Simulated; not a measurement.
# NaBa2ReO6, PBE: a self-consistent calculation at fixed positions

Program: an electronic-structure code (development build), plane waves with its own PAW datasets. The cell is strained, with displaced atoms. It was generated, and needn't be a real material.

## Input

Lengths are in Å, energies in eV and positions fractional. Keys for the starting density, mixing and convergence are left out.

```yaml
crystal:
  lattice:
    - [-0.01682, 4.103407, 4.16402]
    - [4.224474, -0.067839, 4.21504]
    - [4.170512, 4.100464, -0.013877]
  atoms:
    - { symbol: Na, position: [0.482675, 0.502871, 0.507043] }
    - { symbol: Ba, position: [0.248101, 0.245428, 0.248163] }
    - { symbol: Ba, position: [0.740687, 0.756819, 0.748056] }
    - { symbol: Re, position: [0.984844, 0.011222, 0.01466] }
    - { symbol: O, position: [0.794938, 0.205729, 0.22352] }
    - { symbol: O, position: [0.226794, 0.772085, 0.217731] }
    - { symbol: O, position: [0.221599, 0.781728, 0.786429] }
    - { symbol: O, position: [0.778124, 0.213478, 0.791118] }
    - { symbol: O, position: [0.219027, 0.235434, 0.762684] }
    - { symbol: O, position: [0.798241, 0.770366, 0.210092] }
kpoints:
  mp_grid: { grid: [4, 4, 4], shift: [0.0, 0.0, 0.5] }
magnetization:
  spin_polarized: false
scf:
  occupations: { method: fermi_dirac }
  lower_state_search: "off"
hamiltonian:
  pseudopotentials: { kind: paw }
  xc: pbe
basis:
  ecutwfc: 420
```

## Result

- Free energy: -27665.4521 eV per cell, -2766.5452 eV per atom (its zero depends on the PAW datasets)
- Energy extrapolated to zero smearing: -27665.4521 eV per cell
- Valence electrons: 80
- k-points at the start of the run: 32
- Spin: not polarised

Electrons near each atom are the smooth valence density's integral over a sphere (radii in Å: Na 1.40, Ba 1.40, Re 1.40, O 0.95). The spheres may overlap, only waves up to 11 Å⁻¹ are summed, and the values aren't ionic charges.

| Atom | Electrons |
|---|---|
| Na 1 | 8.53 |
| Ba 2 | 7.34 |
| Ba 3 | 7.34 |
| Re 4 | 15.86 |
| O 5 | 5.90 |
| O 6 | 5.76 |
| O 7 | 5.72 |
| O 8 | 5.81 |
| O 9 | 5.71 |
| O 10 | 5.78 |

Long-wave Fourier components of the smooth valence density, as its integral over the cell times exp(-iG·r), in electrons:

| h k l | d, Å | Re | Im |
|---|---|---|---|
| 0 1 0 | 4.892 | 9.75 | -0.36 |
| 1 0 0 | 4.813 | 10.1 | -0.31 |
| 0 0 1 | 4.809 | 9.84 | -0.52 |
| 1 1 1 | 4.787 | 9.84 | -1.14 |
| 0 1 1 | 4.205 | 18.3 | -1.38 |
| 1 1 0 | 4.196 | 18.2 | 1.53 |
| 1 0 1 | 4.135 | 18.3 | -0.12 |
| 1 2 1 | 2.983 | 13.5 | -0.15 |
| 1 -1 0 | 2.974 | 13.5 | 3.36 |
| 0 1 -1 | 2.968 | 13.3 | 1.15 |
| 1 0 -1 | 2.958 | 13.5 | 4.07 |
| 1 1 2 | 2.924 | 13.4 | 0.84 |
| 2 1 1 | 2.923 | 13.2 | 1.32 |
| 0 2 1 | 2.553 | -3.60 | -1.26 |

This state isn't known to be the ground state.
